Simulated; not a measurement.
# Ga3Ni5, LDA with spin-orbit coupling: a self-consistent calculation at fixed positions

Program: an electronic-structure code (development build), plane waves with its own PAW datasets. The cell matches entry 1523251 of the Crystallography Open Database, at 1.026 times its volume per atom.

## Input

Lengths are in Å, energies in eV and positions fractional. Keys for the starting density, mixing and convergence are left out.

```yaml
crystal:
  lattice:
    - [3.7979207, 3.38937943, 0.0]
    - [3.7979207, -3.38937943, 0.0]
    - [0.0, 0.0, -3.80296442]
  atoms:
    - { symbol: Ga, position: [0.264, 0.264, 0.5] }
    - { symbol: Ga, position: [0.736, 0.736, 0.5] }
    - { symbol: Ga, position: [0.0, 0.0, 0.0] }
    - { symbol: Ni, position: [0.242, 0.758, 0.5], spin: 2, spin_axis: [0.0, 0.0, -1.0] }
    - { symbol: Ni, position: [0.758, 0.242, 0.5], spin: 2, spin_axis: [0.0, 0.0, -1.0] }
    - { symbol: Ni, position: [0.5, 0.5, 0.0], spin: 2, spin_axis: [0.0, 0.0, -1.0] }
    - { symbol: Ni, position: [0.5, 0.0, 0.0], spin: 2, spin_axis: [0.0, 0.0, -1.0] }
    - { symbol: Ni, position: [0.0, 0.5, 0.0], spin: 2, spin_axis: [0.0, 0.0, -1.0] }
kpoints:
  mp_grid: { grid: [4, 4, 5], shift: [0.5, 0.5, 0.5] }
magnetization:
  noncollinear: true
  spin_orbit: true
scf:
  occupations: { method: fermi_dirac }
hamiltonian:
  pseudopotentials: { kind: paw_fr }
  xc: lda
basis:
  ecutwfc: 420
```

## Result

- Free energy: -39992.3631 eV per cell, -4999.0454 eV per atom (its zero depends on the PAW datasets)
- Energy extrapolated to zero smearing: -39992.2881 eV per cell
- Valence electrons: 129
- k-points at the start of the run: 18
- Spin: spinor wavefunctions, with every site's spin moment under 0.01 μB

Electrons near each atom are the smooth valence density's integral over a sphere (radii in Å: Ga 1.40, Ni 1.38). The spheres may overlap, only waves up to 11 Å⁻¹ are summed, and the values aren't ionic charges.

| Atom | Electrons |
|---|---|
| Ga 1 | 12.35 |
| Ga 2 | 12.35 |
| Ga 3 | 12.36 |
| Ni 4 | 17.81 |
| Ni 5 | 17.81 |
| Ni 6 | 17.78 |
| Ni 7 | 17.81 |
| Ni 8 | 17.81 |

Long-wave Fourier components of the smooth valence density, as its integral over the cell times exp(-iG·r), in electrons:

| h k l | d, Å | Re | Im |
|---|---|---|---|
| 0 1 0 | 5.058 | -5.35 | 0.00 |
| 1 0 0 | 5.058 | -5.35 | 0.00 |
| 0 0 1 | 3.803 | 4.86 | 0.00 |
| 1 1 0 | 3.798 | 5.18 | 0.00 |
| 1 -1 0 | 3.389 | -14.1 | 0.00 |
| 0 1 1 | 3.040 | -4.34 | 0.00 |
| 0 1 -1 | 3.040 | -4.34 | 0.00 |
| 1 0 1 | 3.040 | -4.34 | 0.00 |
| 1 0 -1 | 3.040 | -4.34 | 0.00 |
| 1 1 1 | 2.687 | -13.3 | 0.00 |
| 1 1 -1 | 2.687 | -13.3 | 0.00 |
| 1 -1 1 | 2.530 | 4.07 | 0.00 |
| 1 -1 -1 | 2.530 | 4.07 | 0.00 |
| 0 2 0 | 2.529 | 4.57 | 0.00 |

This state isn't known to be the ground state.
